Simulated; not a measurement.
# O4Ag4Rb4, a composed functional: a self-consistent calculation at fixed positions

Program: an electronic-structure code (development build), plane waves with its own PAW datasets. The cell is a slab in vacuum. It was generated, and needn't be a real material.

## Input

Lengths are in Å, energies in eV and positions fractional. Keys for the starting density, mixing and convergence are left out.

```yaml
crystal:
  lattice:
    - [5.761254, 0.0, 0.0]
    - [-2.885955, -7.109541, 0.0]
    - [0.0, 0.0, 21.50809659]
  atoms:
    - { symbol: O, position: [0.634543, 0.776288, 0.59244563] }
    - { symbol: O, position: [0.357807, 0.224545, 0.58893341] }
    - { symbol: O, position: [0.348854, 0.199567, 0.40596169] }
    - { symbol: O, position: [0.64888, 0.77691, 0.40840164] }
    - { symbol: Ag, position: [0.358554, 0.210715, 0.50105006] }
    - { symbol: Ag, position: [0.513992, 0.495862, 0.40108458] }
    - { symbol: Ag, position: [0.635952, 0.798757, 0.49520901] }
    - { symbol: Ag, position: [0.496622, 0.490547, 0.59423462] }
    - { symbol: Rb, position: [0.848017, 0.188781, 0.39520001] }
    - { symbol: Rb, position: [0.146447, 0.808231, 0.39924282] }
    - { symbol: Rb, position: [0.182699, 0.82303, 0.59878671] }
    - { symbol: Rb, position: [0.815959, 0.192315, 0.60479999] }
kpoints:
  mp_grid: { grid: [4, 3, 1], shift: [0.0, 0.5, 0.0] }
magnetization:
  spin_polarized: false
scf:
  occupations: { method: fermi_dirac }
  lower_state_search: "off"
hamiltonian:
  pseudopotentials: { kind: paw }
  xc:
    exchange: { pbe: { weight: 1.0, kappa: 0.562, mu: 0.1061 } }
    correlation: { pbe: { weight: 1.0, beta: 0.0389 } }
efield:
  axis: 3
  dipole_correction: true
basis:
  ecutwfc: 420
```

## Result

- Free energy: -45104.2376 eV per cell, -3758.6865 eV per atom (its zero depends on the PAW datasets)
- Energy extrapolated to zero smearing: -45104.2371 eV per cell
- Valence electrons: 136
- k-points at the start of the run: 7
- Spin: not polarised

Electrons near each atom are the smooth valence density's integral over a sphere (radii in Å: O 0.95, Ag 1.40, Rb 1.40). The spheres may overlap, only waves up to 11 Å⁻¹ are summed, and the values aren't ionic charges.

| Atom | Electrons |
|---|---|
| O 1 | 5.54 |
| O 2 | 5.69 |
| O 3 | 5.54 |
| O 4 | 5.64 |
| Ag 5 | 18.43 |
| Ag 6 | 18.19 |
| Ag 7 | 18.39 |
| Ag 8 | 18.42 |
| Rb 9 | 7.46 |
| Rb 10 | 7.47 |
| Rb 11 | 7.47 |
| Rb 12 | 7.46 |

Long-wave Fourier components of the smooth valence density, as the integral over the cell of the density times exp(-iG·r), in electrons:

| h k l | d, Å | Re | Im |
|---|---|---|---|
| 0 0 1 | 21.508 | -117 | -1.12 |
| 0 0 2 | 10.754 | 68.6 | 1.43 |
| 0 0 3 | 7.169 | -12.0 | -0.69 |
| 0 1 0 | 7.109 | -9.10 | -1.78 |
| 0 1 1 | 6.750 | 6.94 | 1.27 |
| 0 1 -1 | 6.750 | 4.81 | 1.28 |
| 0 1 2 | 5.931 | 0.51 | 0.25 |
| 0 1 -2 | 5.931 | 4.50 | -0.45 |
| 0 0 4 | 5.377 | -30.2 | -0.60 |
| 1 -1 0 | 5.341 | 50.0 | -2.47 |
| 1 0 0 | 5.338 | -55.0 | 0.68 |
| 1 -1 1 | 5.184 | -45.2 | 0.42 |
| 1 -1 -1 | 5.184 | -44.0 | 3.68 |
| 1 0 1 | 5.181 | 50.4 | -1.36 |

This state isn't known to be the ground state.
